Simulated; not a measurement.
# Sb4Nd2Ni4, r2SCAN: a self-consistent calculation at fixed positions

Program: an electronic-structure code (development build), plane waves with its own PAW datasets. The cell is a known structure type with other elements put in, at an estimated volume. It was generated, and needn't be a real material.

## Input

Lengths are in Å, energies in eV and positions fractional. Keys for the starting density, mixing and convergence are left out.

```yaml
crystal:
  lattice:
    - [4.290367, 0.0, 0.0]
    - [0.0, 4.290367, 0.0]
    - [0.0, 0.0, 10.452932]
  atoms:
    - { symbol: Sb, position: [0.75, 0.25, 0.5] }
    - { symbol: Sb, position: [0.25, 0.75, 0.5] }
    - { symbol: Sb, position: [0.25, 0.25, 0.8764] }
    - { symbol: Sb, position: [0.75, 0.75, 0.1236] }
    - { symbol: Nd, position: [0.25, 0.25, 0.2423] }
    - { symbol: Nd, position: [0.75, 0.75, 0.7577] }
    - { symbol: Ni, position: [0.75, 0.25, 0.0] }
    - { symbol: Ni, position: [0.25, 0.75, 0.0] }
    - { symbol: Ni, position: [0.25, 0.25, 0.6261] }
    - { symbol: Ni, position: [0.75, 0.75, 0.3739] }
kpoints:
  mp_grid: { grid: [4, 4, 2], shift: [0.0, 0.0, 0.0] }
magnetization:
  spin_polarized: false
scf:
  occupations: { method: fermi_dirac, width: 0.0543 }
  lower_state_search: standard
hamiltonian:
  pseudopotentials: { kind: paw }
  xc: r2scan
basis:
  ecutwfc: 500
```

## Result

- Free energy: -64068.7239 eV per cell, -6406.8724 eV per atom (its zero depends on the PAW datasets)
- Energy extrapolated to zero smearing: -64068.5418 eV per cell
- Valence electrons: 160
- k-points at the start of the run: 20 (the crystal's symmetry wasn't imposed)
- Spin: not polarised

Electrons near each atom are the smooth valence density's integral over a sphere (radii in Å: Sb 1.40, Nd 1.40, Ni 1.38). The spheres may overlap, only waves up to 11 Å⁻¹ are summed, and the values aren't ionic charges.

| Atom | Electrons |
|---|---|
| Sb 1 | 13.40 |
| Sb 2 | 13.40 |
| Sb 3 | 13.43 |
| Sb 4 | 13.43 |
| Nd 5 | 11.50 |
| Nd 6 | 11.50 |
| Ni 7 | 17.85 |
| Ni 8 | 17.85 |
| Ni 9 | 17.97 |
| Ni 10 | 17.97 |

Long-wave Fourier components of the smooth valence density, as its integral over the cell times exp(-iG·r), in electrons:

| h k l | d, Å | Re | Im |
|---|---|---|---|
| 0 0 1 | 10.453 | 3.61 | 0.00 |
| 0 0 2 | 5.226 | 36.2 | 0.00 |
| 0 1 1 | 3.969 | 19.6 | 0.00 |
| 0 1 -1 | 3.969 | -19.6 | 0.00 |
| 1 0 1 | 3.969 | 19.6 | 0.00 |
| 1 0 -1 | 3.969 | -19.6 | 0.00 |
| 0 0 3 | 3.484 | 14.4 | 0.00 |
| 0 1 2 | 3.316 | -10.9 | 0.00 |
| 0 1 -2 | 3.316 | 10.9 | 0.00 |
| 1 0 2 | 3.316 | -10.9 | 0.00 |
| 1 0 -2 | 3.316 | 10.9 | 0.00 |
| 1 1 0 | 3.034 | -13.1 | 0.00 |
| 1 -1 0 | 3.034 | 13.1 | 0.00 |
| 1 1 1 | 2.913 | 15.6 | 0.00 |

This state isn't known to be the ground state.
